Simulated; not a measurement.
# LaBi, r2SCAN0: a self-consistent calculation at fixed positions

Program: an electronic-structure code (development build), plane waves with its own PAW datasets. The cell is a known structure type with other elements put in, then strained and with its atoms displaced. It was generated, and needn't be a real material.

## Input

Lengths are in Å, energies in eV and positions fractional. Keys for the starting density, mixing and convergence are left out.

```yaml
crystal:
  lattice:
    - [4.021668, -0.002049, -0.000621]
    - [-0.002049, 4.022014, -0.000253]
    - [-0.000621, -0.000253, 4.023556]
  atoms:
    - { symbol: La, position: [0.010205, 0.989979, 0.032352] }
    - { symbol: Bi, position: [0.41397, 0.501432, 0.523558] }
kpoints:
  mp_grid: { grid: [3, 3, 3], shift: [0, 0, 0] }
magnetization:
  spin_polarized: false
scf:
  occupations: { method: fermi_dirac }
hamiltonian:
  pseudopotentials: { kind: paw }
  xc: r2scan0
basis:
  ecutwfc: 500
```

## Result

The hybrid ran on the mesh above. Its free energy and density were then corrected to a 5×5×5 mesh, by adding the change that an r2SCAN run showed between the two meshes.

- Free energy: -18675.1517 eV per cell, -9337.5759 eV per atom (its zero depends on the PAW datasets)
- Valence electrons: 26
- k-points at the start of the run: 14
- Spin: not polarised

Electrons near each atom are the smooth valence density's integral over a sphere (radii in Å: La 1.40, Bi 1.40). The spheres may overlap, only waves up to 11 Å⁻¹ are summed, and the values aren't ionic charges.

| Atom | Electrons |
|---|---|
| La 1 | 8.13 |
| Bi 2 | 13.07 |

Long-wave Fourier components of the smooth valence density, as its integral over the cell times exp(-iG·r), in electrons:

| h k l | d, Å | Re | Im |
|---|---|---|---|
| 0 0 1 | 4.024 | -4.55 | 0.34 |
| 0 1 0 | 4.022 | -4.56 | 0.47 |
| 1 0 0 | 4.022 | -3.02 | -5.80 |
| 1 -1 0 | 2.845 | 9.92 | 3.43 |
| 1 0 -1 | 2.845 | 9.32 | 5.23 |
| 0 1 -1 | 2.845 | 10.8 | 1.96 |
| 0 1 1 | 2.844 | 10.9 | -1.66 |
| 1 0 1 | 2.844 | 10.3 | 1.89 |
| 1 1 0 | 2.842 | 10.0 | 3.77 |
| 1 -1 -1 | 2.323 | -1.87 | -3.35 |
| 1 -1 1 | 2.323 | -2.82 | -2.90 |
| 1 1 -1 | 2.322 | -1.99 | -2.98 |
| 1 1 1 | 2.321 | -2.79 | -2.52 |
| 0 0 2 | 2.012 | 5.36 | -1.80 |

This state isn't known to be the ground state.
